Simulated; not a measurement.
# Ga2CdS4, a composed functional: a self-consistent calculation at fixed positions

Program: an electronic-structure code (development build), plane waves with its own PAW datasets. The cell is strained, with displaced atoms. It was generated, and needn't be a real material.

## Input

Lengths are in Å, energies in eV and positions fractional. Keys for the starting density, mixing and convergence are left out.

```yaml
crystal:
  lattice:
    - [-0.101043, 5.509221, -0.048504]
    - [5.743124, -0.101043, -0.028576]
    - [2.846855, 2.747904, -5.29235]
  atoms:
    - { symbol: Ga, position: [0.496604, 0.497438, 0.005453] }
    - { symbol: Ga, position: [0.751226, 0.24173, 0.502545] }
    - { symbol: Cd, position: [0.001344, 0.000504, 0.996943] }
    - { symbol: S, position: [0.398693, 0.411625, 0.720002] }
    - { symbol: S, position: [0.594578, 0.124245, 0.280912] }
    - { symbol: S, position: [0.87253, 0.875457, 0.718409] }
    - { symbol: S, position: [0.124345, 0.602667, 0.282836] }
kpoints:
  mp_grid: { grid: [4, 4, 4], shift: [0.0, 0.0, 0.5] }
magnetization:
  spin_polarized: false
scf:
  occupations: { method: gaussian, width: 0.0955 }
  lower_state_search: "off"
hamiltonian:
  pseudopotentials: { kind: paw }
  xc:
    exchange: { pbe: { weight: 1.0, kappa: 0.95, mu: 0.1045 } }
    correlation: lda
basis:
  ecutwfc: 420
```

## Result

- Free energy: -19324.5849 eV per cell, -2760.6550 eV per atom (its zero depends on the PAW datasets)
- Energy extrapolated to zero smearing: -19324.5849 eV per cell
- Valence electrons: 70
- k-points at the start of the run: 32
- Spin: not polarised

Electrons near each atom are the smooth valence density's integral over a sphere (radii in Å: Ga 1.40, Cd 1.40, S 1.32). The spheres may overlap, only waves up to 11 Å⁻¹ are summed, and the values aren't ionic charges.

| Atom | Electrons |
|---|---|
| Ga 1 | 12.04 |
| Ga 2 | 12.26 |
| Cd 3 | 18.73 |
| S 4 | 5.31 |
| S 5 | 5.33 |
| S 6 | 5.35 |
| S 7 | 5.32 |

Long-wave Fourier components of the smooth valence density, as the integral over the cell of the density times exp(-iG·r), in electrons:

| h k l | d, Å | Re | Im |
|---|---|---|---|
| 0 0 1 | 5.253 | 13.5 | 0.14 |
| 0 1 1 | 5.059 | 4.53 | 11.1 |
| 0 1 0 | 5.016 | 5.47 | -10.9 |
| 1 0 1 | 4.912 | 4.63 | -10.5 |
| 1 0 0 | 4.842 | 4.97 | 10.4 |
| 1 -1 0 | 4.047 | 15.7 | 0.78 |
| 1 1 1 | 3.904 | 15.6 | -0.44 |
| 1 -1 1 | 3.215 | 32.3 | 10.8 |
| 1 -1 -1 | 3.197 | 33.1 | -11.9 |
| 1 1 2 | 3.163 | 32.3 | -11.0 |
| 1 1 0 | 3.105 | 32.2 | 11.6 |
| 0 1 2 | 3.003 | 5.50 | -8.13 |
| 1 0 2 | 2.978 | 5.72 | 9.68 |
| 0 1 -1 | 2.976 | 4.67 | 8.12 |

This state isn't known to be the ground state.
